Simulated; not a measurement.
# Ba6Sn2O2, r2SCAN: a self-consistent calculation at fixed positions

Program: an electronic-structure code (development build), plane waves with its own PAW datasets. The cell is a slab in vacuum. It was generated, and needn't be a real material.

## Input

Lengths are in Å, energies in eV and positions fractional. Keys for the starting density, mixing and convergence are left out.

```yaml
crystal:
  lattice:
    - [7.881033, 0.0, 0.0]
    - [-3.924652, -6.834627, 0.0]
    - [0.0, 0.0, 21.89206207]
  atoms:
    - { symbol: Ba, position: [0.693611, 0.769409, 0.39758567] }
    - { symbol: Ba, position: [0.039144, 0.480236, 0.53122321] }
    - { symbol: Ba, position: [0.190212, 0.258781, 0.38826859] }
    - { symbol: Ba, position: [0.225601, 0.813171, 0.39573306] }
    - { symbol: Ba, position: [0.570157, 0.959527, 0.54230927] }
    - { symbol: Ba, position: [0.544889, 0.456915, 0.53819894] }
    - { symbol: Sn, position: [0.692439, 0.273864, 0.39222393] }
    - { symbol: Sn, position: [0.015871, 0.976088, 0.52538931] }
    - { symbol: O, position: [0.689934, 0.317443, 0.61173141] }
    - { symbol: O, position: [0.384483, 0.617348, 0.46380288] }
kpoints:
  mp_grid: { grid: [3, 3, 1], shift: [0.0, 0.0, 0.0] }
magnetization:
  spin_polarized: false
scf:
  occupations: { method: fermi_dirac }
  lower_state_search: "off"
hamiltonian:
  pseudopotentials: { kind: paw }
  xc: r2scan
efield:
  axis: 3
  dipole_correction: true
basis:
  ecutwfc: 500
```

## Result

- Free energy: -49005.5554 eV per cell, -4900.5555 eV per atom (its zero depends on the PAW datasets)
- Energy extrapolated to zero smearing: -49005.5096 eV per cell
- Valence electrons: 100
- k-points at the start of the run: 5
- Spin: not polarised

Electrons near each atom are the smooth valence density's integral over a sphere (radii in Å: Ba 1.40, Sn 1.40, O 0.95). The spheres may overlap, only waves up to 11 Å⁻¹ are summed, and the values aren't ionic charges.

| Atom | Electrons |
|---|---|
| Ba 1 | 7.39 |
| Ba 2 | 7.34 |
| Ba 3 | 7.35 |
| Ba 4 | 7.36 |
| Ba 5 | 7.34 |
| Ba 6 | 7.39 |
| Sn 7 | 12.15 |
| Sn 8 | 12.20 |
| O 9 | 5.48 |
| O 10 | 5.60 |

Long-wave Fourier components of the smooth valence density, as the integral over the cell of the density times exp(-iG·r), in electrons:

| h k l | d, Å | Re | Im |
|---|---|---|---|
| 0 0 1 | 21.892 | -86.2 | -15.2 |
| 0 0 2 | 10.946 | 52.5 | 19.7 |
| 0 0 3 | 7.297 | -15.7 | -10.9 |
| 0 1 0 | 6.835 | -0.31 | -6.59 |
| 1 0 0 | 6.834 | -4.08 | 8.73 |
| 1 -1 0 | 6.821 | -1.75 | -1.81 |
| 0 1 1 | 6.524 | 0.30 | 2.92 |
| 0 1 -1 | 6.524 | -0.51 | 4.30 |
| 1 0 1 | 6.524 | -0.13 | -4.83 |
| 1 0 -1 | 6.524 | 5.28 | -7.81 |
| 1 -1 1 | 6.512 | 1.59 | 0.36 |
| 1 -1 -1 | 6.512 | -1.92 | -0.03 |
| 0 1 2 | 5.797 | -0.13 | 3.80 |
| 0 1 -2 | 5.797 | 2.38 | 3.13 |

This state isn't known to be the ground state.
